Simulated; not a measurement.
# O9Ga6, r2SCAN: a self-consistent calculation at fixed positions

Program: an electronic-structure code (development build), plane waves with its own PAW datasets. The cell is disordered. It was generated, and needn't be a real material.

## Input

Lengths are in Å, energies in eV and positions fractional. Keys for the starting density, mixing and convergence are left out.

```yaml
crystal:
  lattice:
    - [5.319846, 0.250629, -2.113052]
    - [-0.199292, 5.257015, -0.820809]
    - [1.621961, 1.502248, 7.620335]
  atoms:
    - { symbol: O, position: [0.960677, 0.979899, 0.597673] }
    - { symbol: O, position: [0.125732, 0.603269, 0.651968] }
    - { symbol: O, position: [0.748377, 0.384446, 0.202071] }
    - { symbol: O, position: [0.950638, 0.621448, 0.891016] }
    - { symbol: O, position: [0.010634, 0.414125, 0.423078] }
    - { symbol: O, position: [0.316276, 0.930122, 0.712] }
    - { symbol: Ga, position: [0.675917, 0.755449, 0.386302] }
    - { symbol: Ga, position: [0.17972, 0.752261, 0.208824] }
    - { symbol: Ga, position: [0.708743, 0.361498, 0.668272] }
    - { symbol: O, position: [0.677556, 0.836288, 0.705229] }
    - { symbol: O, position: [0.08079, 0.329831, 0.079712] }
    - { symbol: O, position: [0.314333, 0.141121, 0.934225] }
    - { symbol: Ga, position: [0.465424, 0.582894, 0.941898] }
    - { symbol: Ga, position: [0.401425, 0.248232, 0.342797] }
    - { symbol: Ga, position: [0.759447, 0.024148, 0.998925] }
kpoints:
  mp_grid: { grid: [3, 4, 3], shift: [0.5, 0.5, 0.0] }
magnetization:
  spin_polarized: false
scf:
  occupations: { method: fermi_dirac, width: 0.0851 }
  lower_state_search: "off"
hamiltonian:
  pseudopotentials: { kind: paw }
  xc: r2scan
basis:
  ecutwfc: 500
```

## Result

- Free energy: -27823.1110 eV per cell, -1854.8741 eV per atom (its zero depends on the PAW datasets)
- Energy extrapolated to zero smearing: -27822.9677 eV per cell
- Valence electrons: 132
- k-points at the start of the run: 18
- Spin: not polarised

Electrons near each atom are the smooth valence density's integral over a sphere (radii in Å: O 0.95, Ga 1.40). The spheres may overlap, only waves up to 11 Å⁻¹ are summed, and the values aren't ionic charges.

| Atom | Electrons |
|---|---|
| O 1 | 5.22 |
| O 2 | 5.18 |
| O 3 | 5.35 |
| O 4 | 5.25 |
| O 5 | 5.27 |
| O 6 | 5.17 |
| Ga 7 | 11.47 |
| Ga 8 | 11.50 |
| Ga 9 | 11.44 |
| O 10 | 5.30 |
| O 11 | 5.27 |
| O 12 | 5.26 |
| Ga 13 | 11.43 |
| Ga 14 | 11.49 |
| Ga 15 | 11.42 |

Long-wave Fourier components of the smooth valence density, as its integral over the cell times exp(-iG·r), in electrons:

| h k l | d, Å | Re | Im |
|---|---|---|---|
| 0 0 1 | 7.830 | 5.14 | -0.59 |
| 1 0 0 | 5.645 | -4.82 | 9.52 |
| 0 1 0 | 5.308 | -8.25 | 5.67 |
| 1 0 -1 | 4.968 | 7.64 | -4.88 |
| 0 1 1 | 4.482 | -1.30 | 3.31 |
| 0 1 -1 | 4.311 | 5.14 | -2.81 |
| 1 0 1 | 4.269 | -11.1 | -5.97 |
| 1 1 0 | 4.012 | -0.49 | 5.00 |
| 0 0 2 | 3.915 | -1.72 | 3.86 |
| 1 -1 0 | 3.737 | -2.06 | -1.81 |
| 1 1 -1 | 3.694 | 4.97 | -2.31 |
| 1 -1 -1 | 3.564 | -0.86 | 13.4 |
| 1 0 -2 | 3.486 | -0.38 | 27.5 |
| 1 1 1 | 3.459 | 15.2 | 11.1 |

This state isn't known to be the ground state.
